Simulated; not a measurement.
# Sn16Cu16La8, r2SCAN: a self-consistent calculation at fixed positions

Program: an electronic-structure code (development build), plane waves with its own PAW datasets. The cell is a slab in vacuum. It was generated, and needn't be a real material.

## Input

Lengths are in Å, energies in eV and positions fractional. Keys for the starting density, mixing and convergence are left out.

```yaml
crystal:
  lattice:
    - [4.532327, 0.0, 0.0]
    - [0.00629, 4.53635, 0.0]
    - [0.0, 0.0, 58.60416699]
  atoms:
    - { symbol: Sn, position: [0.991006, 0.532964, 0.26492037] }
    - { symbol: Sn, position: [0.02595, 0.517541, 0.44825231] }
    - { symbol: Sn, position: [0.037835, 0.51445, 0.62939957] }
    - { symbol: Sn, position: [0.045145, 0.545297, 0.81154132] }
    - { symbol: Sn, position: [0.516031, 0.053378, 0.30592393] }
    - { symbol: Sn, position: [0.566121, 0.026151, 0.48853705] }
    - { symbol: Sn, position: [0.52893, 0.982731, 0.67493054] }
    - { symbol: Sn, position: [0.537145, 0.043391, 0.85495912] }
    - { symbol: Cu, position: [0.987036, 0.516634, 0.21419869] }
    - { symbol: Cu, position: [0.993727, 0.512259, 0.40417685] }
    - { symbol: Cu, position: [0.080394, 0.55475, 0.58315449] }
    - { symbol: Cu, position: [0.072649, 0.528531, 0.76333361] }
    - { symbol: Cu, position: [0.500247, 0.920434, 0.17029823] }
    - { symbol: Cu, position: [0.543012, 0.001527, 0.35784615] }
    - { symbol: Cu, position: [0.508847, 0.994153, 0.53527044] }
    - { symbol: Cu, position: [0.596107, 0.064838, 0.72201863] }
    - { symbol: La, position: [0.984676, 0.477717, 0.14504088] }
    - { symbol: La, position: [0.024956, 0.529168, 0.33042671] }
    - { symbol: La, position: [0.025176, 0.499819, 0.51448499] }
    - { symbol: La, position: [0.037351, 0.505208, 0.69245215] }
    - { symbol: La, position: [0.493085, 0.009192, 0.24552175] }
    - { symbol: La, position: [0.485833, 0.967513, 0.42724764] }
    - { symbol: La, position: [0.480372, 0.991712, 0.60547448] }
    - { symbol: La, position: [0.477653, 0.99738, 0.79550156] }
    - { symbol: Sn, position: [0.975472, 0.965281, 0.19174886] }
    - { symbol: Sn, position: [0.969905, 0.028647, 0.37321414] }
    - { symbol: Sn, position: [0.991513, 0.037609, 0.56235869] }
    - { symbol: Sn, position: [0.034302, 0.061637, 0.74006053] }
    - { symbol: Sn, position: [0.5196, 0.526488, 0.19461284] }
    - { symbol: Sn, position: [0.464996, 0.451108, 0.37815364] }
    - { symbol: Sn, position: [0.508048, 0.444919, 0.55928773] }
    - { symbol: Sn, position: [0.509408, 0.579223, 0.7453124] }
    - { symbol: Cu, position: [0.021795, 0.037393, 0.28061107] }
    - { symbol: Cu, position: [0.051304, 0.992908, 0.46590564] }
    - { symbol: Cu, position: [0.003339, 0.033514, 0.65359375] }
    - { symbol: Cu, position: [0.066979, 0.001446, 0.83488967] }
    - { symbol: Cu, position: [0.493992, 0.571896, 0.28243728] }
    - { symbol: Cu, position: [0.487682, 0.492965, 0.46613897] }
    - { symbol: Cu, position: [0.528603, 0.513349, 0.64800034] }
    - { symbol: Cu, position: [0.560678, 0.483619, 0.83166064] }
kpoints:
  mp_grid: { grid: [4, 4, 1], shift: [0.0, 0.0, 0.0] }
magnetization:
  spin_polarized: false
scf:
  occupations: { method: fermi_dirac }
  lower_state_search: "off"
hamiltonian:
  pseudopotentials: { kind: paw }
  xc: r2scan
efield:
  axis: 3
  dipole_correction: true
basis:
  ecutwfc: 500
```

## Result

- Free energy: -252844.2084 eV per cell, -6321.1052 eV per atom (its zero depends on the PAW datasets)
- Energy extrapolated to zero smearing: -252843.9638 eV per cell
- Valence electrons: 616
- k-points at the start of the run: 10
- Spin: not polarised

Electrons near each atom are the smooth valence density's integral over a sphere (radii in Å: Sn 1.40, Cu 1.40, La 1.40). The spheres may overlap, only waves up to 11 Å⁻¹ are summed, and the values aren't ionic charges.

| Atom | Electrons |
|---|---|
| Sn 1 | 12.56 |
| Sn 2 | 12.62 |
| Sn 3 | 12.46 |
| Sn 4 | 12.49 |
| Sn 5 | 12.36 |
| Sn 6 | 12.42 |
| Sn 7 | 12.41 |
| Sn 8 | 12.29 |
| Cu 9 | 18.67 |
| Cu 10 | 18.50 |
| Cu 11 | 18.71 |
| Cu 12 | 18.77 |
| Cu 13 | 18.69 |
| Cu 14 | 18.97 |
| Cu 15 | 18.56 |
| Cu 16 | 18.79 |
| La 17 | 8.05 |
| La 18 | 8.13 |
| La 19 | 8.07 |
| La 20 | 8.13 |
| La 21 | 8.16 |
| La 22 | 8.14 |
| La 23 | 8.13 |
| La 24 | 8.20 |
| Sn 25 | 12.42 |
| Sn 26 | 12.56 |
| Sn 27 | 12.43 |
| Sn 28 | 12.47 |
| Sn 29 | 12.48 |
| Sn 30 | 12.40 |
| Sn 31 | 12.46 |
| Sn 32 | 12.44 |
| Cu 33 | 18.74 |
| Cu 34 | 18.73 |
| Cu 35 | 18.59 |
| Cu 36 | 18.64 |
| Cu 37 | 18.73 |
| Cu 38 | 18.74 |
| Cu 39 | 18.60 |
| Cu 40 | 18.66 |

Long-wave Fourier components of the smooth valence density, as its integral over the cell times exp(-iG·r), in electrons:

| h k l | d, Å | Re | Im |
|---|---|---|---|
| 0 0 1 | 58.604 | -200 | 10.0 |
| 0 0 2 | 29.302 | -133 | 12.0 |
| 0 0 3 | 19.535 | -56.1 | 5.97 |
| 0 0 4 | 14.651 | 16.9 | 0.51 |
| 0 0 5 | 11.721 | 48.6 | -32.9 |
| 0 0 6 | 9.767 | 46.5 | 5.56 |
| 0 0 7 | 8.372 | 27.5 | -2.43 |
| 0 0 8 | 7.325 | -22.1 | 7.76 |
| 0 0 9 | 6.512 | -56.2 | 22.1 |
| 0 0 10 | 5.860 | -73.0 | 59.7 |
| 0 0 11 | 5.328 | 119 | -135 |
| 0 0 12 | 4.884 | -6.20 | 18.9 |
| 0 1 0 | 4.536 | -0.11 | 9.27 |
| 1 0 0 | 4.532 | -1.42 | -6.52 |

This state isn't known to be the ground state.
